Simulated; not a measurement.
# HoB2Co3, PBE: a self-consistent calculation at fixed positions

Program: an electronic-structure code (development build), plane waves with its own PAW datasets. The cell is a known structure type with other elements put in, at an estimated volume. It was generated, and needn't be a real material.

## Input

Lengths are in Å, energies in eV and positions fractional. Keys for the starting density, mixing and convergence are left out.

```yaml
crystal:
  lattice:
    - [4.980954, 0.0, 0.0]
    - [-2.490477, 4.313632, 0.0]
    - [0.0, 0.0, 3.048436]
  atoms:
    - { symbol: Ho, position: [0.0, 0.0, 0.0] }
    - { symbol: B, position: [0.3333, 0.6667, 0.0] }
    - { symbol: B, position: [0.6666, 0.3333, 0.0] }
    - { symbol: Co, position: [0.5, 0.0, 0.5] }
    - { symbol: Co, position: [0.5, 0.5, 0.5] }
    - { symbol: Co, position: [0.0, 0.5, 0.5] }
kpoints:
  mp_grid: { grid: [4, 4, 6], shift: [0.0, 0.0, 0.0] }
magnetization:
  spin_polarized: false
scf:
  occupations: { method: fermi_dirac }
  lower_state_search: "off"
hamiltonian:
  pseudopotentials: { kind: paw }
  xc: pbe
basis:
  ecutwfc: 420
```

## Result

- Free energy: -27009.8666 eV per cell, -4501.6444 eV per atom (its zero depends on the PAW datasets)
- Energy extrapolated to zero smearing: -27009.4839 eV per cell
- Valence electrons: 78
- k-points at the start of the run: 28
- Spin: not polarised

Electrons near each atom are the smooth valence density's integral over a sphere (radii in Å: Ho 1.40, B 1.15, Co 1.39). The spheres may overlap, only waves up to 11 Å⁻¹ are summed, and the values aren't ionic charges.

| Atom | Electrons |
|---|---|
| Ho 1 | 19.05 |
| B 2 | 2.97 |
| B 3 | 2.97 |
| Co 4 | 17.36 |
| Co 5 | 17.36 |
| Co 6 | 17.36 |

Long-wave Fourier components of the smooth valence density, as its integral over the cell times exp(-iG·r), in electrons:

| h k l | d, Å | Re | Im |
|---|---|---|---|
| 1 0 0 | 4.314 | -0.05 | 0.00 |
| 1 -1 0 | 4.314 | -0.05 | 0.00 |
| 0 1 0 | 4.314 | -0.05 | 0.00 |
| 0 0 1 | 3.048 | -21.6 | 0.00 |
| 2 -1 0 | 2.490 | 2.22 | 0.00 |
| 1 1 0 | 2.490 | 2.22 | 0.00 |
| 1 -2 0 | 2.490 | 2.22 | 0.00 |
| 1 0 1 | 2.490 | 22.1 | 0.00 |
| 1 0 -1 | 2.490 | 22.1 | 0.00 |
| 1 -1 1 | 2.490 | 22.1 | 0.00 |
| 1 -1 -1 | 2.490 | 22.1 | 0.00 |
| 0 1 1 | 2.490 | 22.1 | 0.00 |
| 0 1 -1 | 2.490 | 22.1 | 0.00 |
| 2 0 0 | 2.157 | 40.0 | 0.00 |

This state isn't known to be the ground state.
